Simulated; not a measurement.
# Pr2Cl4, revPBE: a self-consistent calculation at fixed positions

Program: an electronic-structure code (development build), plane waves with its own PAW datasets. The cell is a known structure type with other elements put in, at an estimated volume. It was generated, and needn't be a real material.

## Input

Lengths are in Å, energies in eV and positions fractional. Keys for the starting density, mixing and convergence are left out.

```yaml
crystal:
  lattice:
    - [6.3506033, 0.0, 0.0]
    - [0.0, 6.54397164, 0.0]
    - [0.0, 0.0, 4.27444501]
  atoms:
    - { symbol: Pr, position: [0.0, 0.0, 0.0] }
    - { symbol: Pr, position: [0.5, 0.5, 0.5] }
    - { symbol: Cl, position: [0.275, 0.325, 0.0] }
    - { symbol: Cl, position: [0.725, 0.675, 0.0] }
    - { symbol: Cl, position: [0.775, 0.175, 0.5] }
    - { symbol: Cl, position: [0.225, 0.825, 0.5] }
kpoints:
  mp_grid: { grid: [3, 3, 4], shift: [0.5, 0.0, 0.0] }
magnetization:
  spin_polarized: false
scf:
  occupations: { method: fermi_dirac }
  lower_state_search: "off"
hamiltonian:
  pseudopotentials: { kind: paw }
  xc: revpbe
basis:
  ecutwfc: 420
```

## Result

- Free energy: -18222.4338 eV per cell, -3037.0723 eV per atom (its zero depends on the PAW datasets)
- Energy extrapolated to zero smearing: -18221.8713 eV per cell
- Valence electrons: 54
- k-points at the start of the run: 12
- Spin: not polarised

Electrons near each atom are the smooth valence density's integral over a sphere (radii in Å: Pr 1.40, Cl 1.28). The spheres may overlap, only waves up to 11 Å⁻¹ are summed, and the values aren't ionic charges.

| Atom | Electrons |
|---|---|
| Pr 1 | 10.52 |
| Pr 2 | 10.52 |
| Cl 3 | 6.31 |
| Cl 4 | 6.31 |
| Cl 5 | 6.31 |
| Cl 6 | 6.31 |

Long-wave Fourier components of the smooth valence density, as its integral over the cell times exp(-iG·r), in electrons:

| h k l | d, Å | Re | Im |
|---|---|---|---|
| 1 1 0 | 4.557 | 18.8 | 0.00 |
| 1 -1 0 | 4.557 | 18.8 | 0.00 |
| 0 1 1 | 3.579 | 6.11 | 0.00 |
| 0 1 -1 | 3.579 | 6.11 | 0.00 |
| 1 0 1 | 3.546 | 11.2 | 0.00 |
| 1 0 -1 | 3.546 | 11.2 | 0.00 |
| 0 2 0 | 3.272 | 3.53 | 0.00 |
| 2 0 0 | 3.175 | -2.10 | 0.00 |
| 1 1 1 | 3.118 | -13.1 | 0.00 |
| 1 1 -1 | 3.118 | -13.1 | 0.00 |
| 1 -1 1 | 3.118 | 13.1 | 0.00 |
| 1 -1 -1 | 3.118 | 13.1 | 0.00 |
| 1 2 0 | 2.909 | 10.8 | 0.00 |
| 1 -2 0 | 2.909 | -10.8 | 0.00 |

This state isn't known to be the ground state.
